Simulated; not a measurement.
# Ba2Ti2O6, r2SCAN: a self-consistent calculation at fixed positions

Program: an electronic-structure code (development build), plane waves with its own PAW datasets. The cell matches entry 9015236 of the Crystallography Open Database, at 1.023 times its volume per atom.

## Input

Lengths are in Å, energies in eV and positions fractional. Keys for the starting density, mixing and convergence are left out.

```yaml
crystal:
  lattice:
    - [4.04498461, 0.0110222, 4.03390196]
    - [0.01105242, 4.03391204, 0.0]
    - [4.02287977, -0.0110222, -4.03390196]
  atoms:
    - { symbol: Ba, position: [0.0, 0.0, 0.0] }
    - { symbol: Ba, position: [0.5, 0.0, 0.5] }
    - { symbol: Ti, position: [0.4853, 0.4853, 0.0] }
    - { symbol: Ti, position: [0.9853, 0.4853, 0.5] }
    - { symbol: O, position: [0.26365, 0.5088, 0.24515] }
    - { symbol: O, position: [0.76365, 0.5088, 0.74515] }
    - { symbol: O, position: [0.26365, 0.5088, 0.75485] }
    - { symbol: O, position: [0.76365, 0.5088, 0.25485] }
    - { symbol: O, position: [0.0088, 0.0185, 0.5] }
    - { symbol: O, position: [0.5088, 0.0185, 0.0] }
kpoints:
  mp_grid: { grid: [3, 5, 3], shift: [0.5, 0.5, 0.5] }
magnetization:
  spin_polarized: true
scf:
  occupations: { method: fermi_dirac }
hamiltonian:
  pseudopotentials: { kind: paw }
  xc: r2scan
basis:
  ecutwfc: 500
```

## Result

- Free energy: -20367.6647 eV per cell, -2036.7665 eV per atom (its zero depends on the PAW datasets)
- Energy extrapolated to zero smearing: -20367.6647 eV per cell
- Valence electrons: 80
- k-points at the start of the run: 16
- Spin: collinear, with every site's spin moment under 0.01 μB

Electrons near each atom are the smooth valence density's integral over a sphere (radii in Å: Ba 1.40, Ti 1.40, O 0.95). The spheres may overlap, only waves up to 11 Å⁻¹ are summed, and the values aren't ionic charges.

| Atom | Electrons |
|---|---|
| Ba 1 | 7.42 |
| Ba 2 | 7.42 |
| Ti 3 | 11.77 |
| Ti 4 | 11.77 |
| O 5 | 5.74 |
| O 6 | 5.74 |
| O 7 | 5.74 |
| O 8 | 5.74 |
| O 9 | 5.74 |
| O 10 | 5.74 |

Long-wave Fourier components of the smooth valence density, as its integral over the cell times exp(-iG·r), in electrons:

| h k l | d, Å | Re | Im |
|---|---|---|---|
| 1 0 1 | 4.034 | -17.0 | -1.70 |
| 1 0 -1 | 4.034 | -17.0 | -1.70 |
| 0 1 0 | 4.034 | -17.0 | -1.70 |
| 2 0 0 | 2.856 | 11.1 | 4.66 |
| 1 1 1 | 2.856 | 11.1 | 4.66 |
| 1 1 -1 | 2.856 | 11.1 | 4.66 |
| 0 0 2 | 2.849 | 11.1 | 0.00 |
| 1 -1 1 | 2.849 | 11.1 | 0.00 |
| 1 -1 -1 | 2.849 | 11.1 | 0.00 |
| 2 1 0 | 2.335 | 14.3 | -8.25 |
| 0 1 2 | 2.327 | 14.3 | -2.76 |
| 0 1 -2 | 2.327 | 14.3 | -2.76 |
| 2 -1 0 | 2.327 | 14.3 | -2.76 |
| 2 0 2 | 2.017 | 29.7 | -1.07 |

This state isn't known to be the ground state.
